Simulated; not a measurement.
# As4Nb5Pd4, r2SCAN: a self-consistent calculation at fixed positions

Program: an electronic-structure code (development build), plane waves with its own PAW datasets. The cell is strained, with displaced atoms. It was generated, and needn't be a real material.

## Input

Lengths are in Å, energies in eV and positions fractional. Keys for the starting density, mixing and convergence are left out.

```yaml
crystal:
  lattice:
    - [-0.144636, 0.001394, 3.762692]
    - [5.421539, -5.179053, 1.679939]
    - [5.448301, 5.061179, -2.078909]
  atoms:
    - { symbol: As, position: [0.224487, 0.82143, 0.302161] }
    - { symbol: As, position: [0.064344, 0.700274, 0.790883] }
    - { symbol: As, position: [0.720044, 0.188822, 0.673685] }
    - { symbol: As, position: [0.884911, 0.30533, 0.1419] }
    - { symbol: Nb, position: [0.40309, 0.931219, 0.684112] }
    - { symbol: Nb, position: [0.295955, 0.324927, 0.895078] }
    - { symbol: Nb, position: [0.588964, 0.084191, 0.315542] }
    - { symbol: Nb, position: [0.602107, 0.699044, 0.100419] }
    - { symbol: Pd, position: [0.100189, 0.27991, 0.535898] }
    - { symbol: Pd, position: [0.393347, 0.478816, 0.291701] }
    - { symbol: Pd, position: [0.839761, 0.68777, 0.469435] }
    - { symbol: Pd, position: [0.536772, 0.524391, 0.70748] }
    - { symbol: Nb, position: [0.005487, 0.004872, 0.966195] }
kpoints:
  mp_grid: { grid: [5, 3, 3], shift: [0.5, 0.5, 0.5] }
magnetization:
  spin_polarized: false
scf:
  occupations: { method: fermi_dirac }
  lower_state_search: "off"
hamiltonian:
  pseudopotentials: { kind: paw }
  xc: r2scan
basis:
  ecutwfc: 500
```

## Result

- Free energy: -70223.5380 eV per cell, -5401.8106 eV per atom (its zero depends on the PAW datasets)
- Energy extrapolated to zero smearing: -70223.4231 eV per cell
- Valence electrons: 197
- k-points at the start of the run: 23
- Spin: not polarised

Electrons near each atom are the smooth valence density's integral over a sphere (radii in Å: As 1.40, Nb 1.40, Pd 1.40). The spheres may overlap, only waves up to 11 Å⁻¹ are summed, and the values aren't ionic charges.

| Atom | Electrons |
|---|---|
| As 1 | 14.71 |
| As 2 | 14.80 |
| As 3 | 15.11 |
| As 4 | 14.52 |
| Nb 5 | 11.41 |
| Nb 6 | 11.45 |
| Nb 7 | 11.21 |
| Nb 8 | 11.37 |
| Pd 9 | 17.88 |
| Pd 10 | 17.53 |
| Pd 11 | 17.73 |
| Pd 12 | 17.74 |
| Nb 13 | 11.48 |

Long-wave Fourier components of the smooth valence density, as its integral over the cell times exp(-iG·r), in electrons:

| h k l | d, Å | Re | Im |
|---|---|---|---|
| 0 1 0 | 7.530 | -17.1 | -1.51 |
| 0 0 1 | 7.364 | -19.5 | 5.02 |
| 0 1 1 | 5.422 | 10.4 | -0.58 |
| 0 1 -1 | 5.120 | 0.46 | -2.17 |
| 0 2 0 | 3.765 | -23.2 | -3.14 |
| 0 0 2 | 3.682 | -25.4 | -5.23 |
| 1 0 -1 | 3.634 | 4.57 | -5.36 |
| 1 1 -1 | 3.526 | 21.6 | -0.97 |
| 1 0 0 | 3.525 | -1.31 | -2.38 |
| 1 1 0 | 3.469 | 15.6 | -1.00 |
| 0 2 1 | 3.433 | 20.5 | 9.14 |
| 0 1 2 | 3.385 | -9.43 | -5.99 |
| 0 2 -1 | 3.277 | -4.88 | 8.88 |
| 0 1 -2 | 3.235 | 27.0 | -11.0 |

This state isn't known to be the ground state.
